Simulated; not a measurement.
# Sb6Na8, r2SCAN: a self-consistent calculation at fixed positions

Program: an electronic-structure code (development build), plane waves with its own PAW datasets. The cell is a known structure type with other elements put in, at an estimated volume. It was generated, and needn't be a real material.

## Input

Lengths are in Å, energies in eV and positions fractional. Keys for the starting density, mixing and convergence are left out.

```yaml
crystal:
  lattice:
    - [-4.514522, 4.514522, 4.514522]
    - [4.514522, -4.514522, 4.514522]
    - [4.514522, 4.514522, -4.514522]
  atoms:
    - { symbol: Sb, position: [0.25, 0.625, 0.375] }
    - { symbol: Sb, position: [0.375, 0.25, 0.625] }
    - { symbol: Sb, position: [0.75, 0.875, 0.125] }
    - { symbol: Sb, position: [0.125, 0.75, 0.875] }
    - { symbol: Sb, position: [0.625, 0.375, 0.25] }
    - { symbol: Sb, position: [0.875, 0.125, 0.75] }
    - { symbol: Na, position: [0.148, 0.148, 0.148] }
    - { symbol: Na, position: [0.852, 0.5, 0.0] }
    - { symbol: Na, position: [0.5, 0.0, 0.352] }
    - { symbol: Na, position: [0.0, 0.852, 0.5] }
    - { symbol: Na, position: [0.352, 0.5, 0.0] }
    - { symbol: Na, position: [0.648, 0.648, 0.648] }
    - { symbol: Na, position: [0.0, 0.352, 0.5] }
    - { symbol: Na, position: [0.5, 0.0, 0.852] }
kpoints:
  mp_grid: { grid: [3, 3, 3], shift: [0.5, 0.5, 0.5] }
magnetization:
  spin_polarized: false
scf:
  occupations: { method: fermi_dirac, width: 0.0627 }
  lower_state_search: "off"
hamiltonian:
  pseudopotentials: { kind: paw }
  xc: r2scan
basis:
  ecutwfc: 500
```

## Result

- Free energy: -50905.2941 eV per cell, -3636.0924 eV per atom (its zero depends on the PAW datasets)
- Energy extrapolated to zero smearing: -50905.2207 eV per cell
- Valence electrons: 162
- k-points at the start of the run: 4
- Spin: not polarised

Electrons near each atom are the smooth valence density's integral over a sphere (radii in Å: Sb 1.40, Na 1.40). The spheres may overlap, only waves up to 11 Å⁻¹ are summed, and the values aren't ionic charges.

| Atom | Electrons |
|---|---|
| Sb 1 | 13.03 |
| Sb 2 | 13.03 |
| Sb 3 | 13.03 |
| Sb 4 | 13.03 |
| Sb 5 | 13.03 |
| Sb 6 | 13.03 |
| Na 7 | 8.34 |
| Na 8 | 8.34 |
| Na 9 | 8.34 |
| Na 10 | 8.34 |
| Na 11 | 8.34 |
| Na 12 | 8.34 |
| Na 13 | 8.34 |
| Na 14 | 8.34 |

Long-wave Fourier components of the smooth valence density, as its integral over the cell times exp(-iG·r), in electrons:

| h k l | d, Å | Re | Im |
|---|---|---|---|
| 0 1 1 | 3.686 | 2.30 | 15.5 |
| 0 1 -2 | 3.686 | 2.30 | 15.5 |
| 0 2 -1 | 3.686 | -2.30 | 15.5 |
| 1 0 1 | 3.686 | 2.30 | 15.5 |
| 1 0 -2 | 3.686 | -2.30 | -15.5 |
| 1 1 0 | 3.686 | 2.30 | 15.5 |
| 1 1 -2 | 3.686 | -2.30 | -15.5 |
| 1 -2 0 | 3.686 | 2.30 | 15.5 |
| 1 -2 1 | 3.686 | -2.30 | -15.5 |
| 2 0 -1 | 3.686 | 2.30 | -15.5 |
| 2 -1 0 | 3.686 | -2.30 | 15.5 |
| 2 -1 -1 | 3.686 | -2.30 | 15.5 |
| 0 0 2 | 3.192 | 0.97 | 0.00 |
| 0 2 0 | 3.192 | 0.97 | 0.00 |

This state isn't known to be the ground state.
